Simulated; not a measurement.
# YbTe, PBE: a self-consistent calculation at fixed positions

Program: an electronic-structure code (development build), plane waves with its own PAW datasets. The cell matches entry 1010893 of the Crystallography Open Database, at 0.994 times its volume per atom.

## Input

Lengths are in Å, energies in eV and positions fractional. Keys for the starting density, mixing and convergence are left out.

```yaml
crystal:
  lattice:
    - [0.0, 3.163296, 3.163296]
    - [3.163296, 0.0, 3.163296]
    - [3.163296, 3.163296, 0.0]
  atoms:
    - { symbol: Yb, position: [0.0, 0.0, 0.0] }
    - { symbol: Te, position: [0.5, 0.5, 0.5] }
kpoints:
  mp_grid: { grid: [5, 5, 5], shift: [0.0, 0.0, 0.0] }
magnetization:
  spin_polarized: false
scf:
  occupations: { method: fermi_dirac }
  lower_state_search: "off"
hamiltonian:
  pseudopotentials: { kind: paw }
  xc: pbe
basis:
  ecutwfc: 420
```

## Result

- Free energy: -20778.0563 eV per cell, -10389.0281 eV per atom (its zero depends on the PAW datasets)
- Energy extrapolated to zero smearing: -20778.0275 eV per cell
- Valence electrons: 40
- k-points at the start of the run: 10
- Spin: not polarised

Electrons near each atom are the smooth valence density's integral over a sphere (radii in Å: Yb 1.40, Te 1.40). The spheres may overlap, only waves up to 11 Å⁻¹ are summed, and the values aren't ionic charges.

| Atom | Electrons |
|---|---|
| Yb 1 | 22.00 |
| Te 2 | 14.26 |

Long-wave Fourier components of the smooth valence density, as its integral over the cell times exp(-iG·r), in electrons:

| h k l | d, Å | Re | Im |
|---|---|---|---|
| 0 0 1 | 3.653 | 7.20 | 0.00 |
| 0 1 0 | 3.653 | 7.20 | 0.00 |
| 1 0 0 | 3.653 | 7.20 | 0.00 |
| 1 1 1 | 3.653 | 7.20 | 0.00 |
| 0 1 1 | 3.163 | 26.8 | 0.00 |
| 1 0 1 | 3.163 | 26.8 | 0.00 |
| 1 1 0 | 3.163 | 26.8 | 0.00 |
| 0 1 -1 | 2.237 | 20.2 | 0.00 |
| 1 0 -1 | 2.237 | 20.2 | 0.00 |
| 1 1 2 | 2.237 | 20.2 | 0.00 |
| 1 2 1 | 2.237 | 20.2 | 0.00 |
| 1 -1 0 | 2.237 | 20.2 | 0.00 |
| 2 1 1 | 2.237 | 20.2 | 0.00 |
| 0 1 2 | 1.907 | 5.84 | 0.00 |

This state isn't known to be the ground state.
